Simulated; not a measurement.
# Pb4O2F2Cl2, Hartree-Fock: a self-consistent calculation at fixed positions

Program: an electronic-structure code (development build), plane waves with its own PAW datasets. The cell matches entry 9012903 of the Crystallography Open Database, at 1.035 times its volume per atom.

## Input

Lengths are in Å, energies in eV and positions fractional. Keys for the starting density, mixing and convergence are left out.

```yaml
crystal:
  lattice:
    - [-5.787724, 0.0, 0.0]
    - [0.0, -5.792579, 0.0]
    - [0.0, 2.896289, 6.342413]
  atoms:
    - { symbol: Pb, position: [0.77954, 0.89651, 0.29302] }
    - { symbol: Pb, position: [0.22046, 0.39651, 0.29302] }
    - { symbol: Pb, position: [0.77954, 0.60349, 0.70698] }
    - { symbol: Pb, position: [0.22046, 0.10349, 0.70698] }
    - { symbol: O, position: [0.0, 0.25, 0.5] }
    - { symbol: O, position: [0.0, 0.75, 0.5] }
    - { symbol: F, position: [0.5, 0.25, 0.5] }
    - { symbol: F, position: [0.5, 0.75, 0.5] }
    - { symbol: Cl, position: [0.7773, 0.25, 0.0] }
    - { symbol: Cl, position: [0.2227, 0.75, 0.0] }
kpoints:
  mp_grid: { grid: [2, 2, 2], shift: [0, 0, 0] }
magnetization:
  spin_polarized: false
scf:
  occupations: { method: fermi_dirac, width: 0.0317 }
hamiltonian:
  pseudopotentials: { kind: paw }
  xc: hf
basis:
  ecutwfc: 420
```

## Result

The hybrid ran on the mesh above. Its free energy and density were then corrected to a 3×4×3 mesh, by adding the change that a PBE run showed between the two meshes.

- Free energy: -51940.0087 eV per cell, -5194.0009 eV per atom (its zero depends on the PAW datasets)
- Valence electrons: 96
- k-points at the start of the run: 6
- Spin: not polarised

Electrons near each atom are the smooth valence density's integral over a sphere (radii in Å: Pb 1.40, O 0.95, F 0.96, Cl 1.28). The spheres may overlap, only waves up to 11 Å⁻¹ are summed, and the values aren't ionic charges.

| Atom | Electrons |
|---|---|
| Pb 1 | 11.72 |
| Pb 2 | 11.72 |
| Pb 3 | 11.72 |
| Pb 4 | 11.72 |
| O 5 | 5.78 |
| O 6 | 5.78 |
| F 7 | 6.83 |
| F 8 | 6.83 |
| Cl 9 | 6.27 |
| Cl 10 | 6.27 |

Long-wave Fourier components of the smooth valence density, as its integral over the cell times exp(-iG·r), in electrons:

| h k l | d, Å | Re | Im |
|---|---|---|---|
| 0 0 1 | 6.342 | -25.0 | 0.00 |
| 1 0 0 | 5.788 | 8.37 | 0.00 |
| 1 0 1 | 4.275 | 1.64 | 0.00 |
| 1 0 -1 | 4.275 | 1.64 | 0.00 |
| 1 1 0 | 3.896 | -12.7 | 0.00 |
| 1 1 -1 | 3.896 | -12.7 | 0.00 |
| 1 -1 0 | 3.896 | 12.7 | 0.00 |
| 1 -1 1 | 3.896 | 12.7 | 0.00 |
| 0 0 2 | 3.171 | 1.68 | 0.00 |
| 1 1 1 | 2.941 | 33.4 | 0.00 |
| 1 1 -2 | 2.941 | 33.4 | 0.00 |
| 1 -1 2 | 2.941 | -33.4 | 0.00 |
| 1 -1 -1 | 2.941 | -33.4 | 0.00 |
| 0 2 -1 | 2.896 | -15.6 | 0.00 |

This state isn't known to be the ground state.
